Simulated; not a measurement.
# K2Cd8P6, PBE: a self-consistent calculation at fixed positions

Program: an electronic-structure code (development build), plane waves with its own PAW datasets. The cell is a slab in vacuum. It was generated, and needn't be a real material.

## Input

Lengths are in Å, energies in eV and positions fractional. Keys for the starting density, mixing and convergence are left out.

```yaml
crystal:
  lattice:
    - [12.161859, 0.0, 0.0]
    - [-2.065116, 11.313197, 0.0]
    - [0.0, 0.0, 18.77780273]
  atoms:
    - { symbol: K, position: [0.48506, 0.355004, 0.45077688] }
    - { symbol: K, position: [0.495683, 0.01876, 0.52214732] }
    - { symbol: Cd, position: [0.286827, 0.761301, 0.49282737] }
    - { symbol: Cd, position: [0.253898, 0.391981, 0.5691407] }
    - { symbol: Cd, position: [0.725466, 0.633371, 0.47579092] }
    - { symbol: Cd, position: [0.729823, 0.278323, 0.56603263] }
    - { symbol: Cd, position: [0.916119, 0.265467, 0.43094912] }
    - { symbol: Cd, position: [0.905874, 0.886699, 0.50621751] }
    - { symbol: Cd, position: [0.089837, 0.522124, 0.4574668] }
    - { symbol: Cd, position: [0.08852, 0.125559, 0.5539898] }
    - { symbol: P, position: [0.67635, 0.211137, 0.42651568] }
    - { symbol: P, position: [0.681807, 0.830771, 0.50574578] }
    - { symbol: P, position: [0.301099, 0.591116, 0.46877119] }
    - { symbol: P, position: [0.302562, 0.195402, 0.54595461] }
    - { symbol: P, position: [0.9801, 0.688421, 0.48597014] }
    - { symbol: P, position: [0.006542, 0.3316, 0.57348432] }
kpoints:
  mp_grid: { grid: [2, 2, 1], shift: [0.0, 0.5, 0.0] }
magnetization:
  spin_polarized: false
scf:
  occupations: { method: fermi_dirac }
hamiltonian:
  pseudopotentials: { kind: paw }
  xc: pbe
basis:
  ecutwfc: 420
efield:
  axis: 3
  dipole_correction: true
  amplitude: 0.03
```

## Result

- Free energy: -73634.0509 eV per cell, -4602.1282 eV per atom (its zero depends on the PAW datasets)
- Energy extrapolated to zero smearing: -73633.8169 eV per cell
- Valence electrons: 208
- k-points at the start of the run: 2
- Spin: not polarised

Electrons near each atom are the smooth valence density's integral over a sphere (radii in Å: K 1.40, Cd 1.40, P 1.39). The spheres may overlap, only waves up to 11 Å⁻¹ are summed, and the values aren't ionic charges.

| Atom | Electrons |
|---|---|
| K 1 | 7.82 |
| K 2 | 7.80 |
| Cd 3 | 18.94 |
| Cd 4 | 18.64 |
| Cd 5 | 18.61 |
| Cd 6 | 18.54 |
| Cd 7 | 18.52 |
| Cd 8 | 18.61 |
| Cd 9 | 18.66 |
| Cd 10 | 18.62 |
| P 11 | 4.04 |
| P 12 | 4.12 |
| P 13 | 4.77 |
| P 14 | 4.26 |
| P 15 | 4.12 |
| P 16 | 4.02 |

Long-wave Fourier components of the smooth valence density, as its integral over the cell times exp(-iG·r), in electrons:

| h k l | d, Å | Re | Im |
|---|---|---|---|
| 0 0 1 | 18.778 | -196 | 4.93 |
| 1 0 0 | 11.964 | 40.8 | -0.89 |
| 0 1 0 | 11.313 | -22.6 | -24.8 |
| 1 0 1 | 10.090 | -29.1 | -0.91 |
| 1 0 -1 | 10.090 | -46.8 | 2.91 |
| 0 1 1 | 9.690 | 32.5 | 25.8 |
| 0 1 -1 | 9.690 | 7.82 | 10.6 |
| 0 0 2 | 9.389 | 162 | -8.09 |
| 1 -1 0 | 9.074 | -4.69 | 23.5 |
| 1 -1 1 | 8.170 | 2.69 | -8.49 |
| 1 -1 -1 | 8.170 | 4.14 | -32.7 |
| 1 1 0 | 7.569 | 5.58 | 2.31 |
| 1 0 2 | 7.386 | 14.7 | 2.39 |
| 1 0 -2 | 7.386 | 45.2 | -4.80 |

This state isn't known to be the ground state.
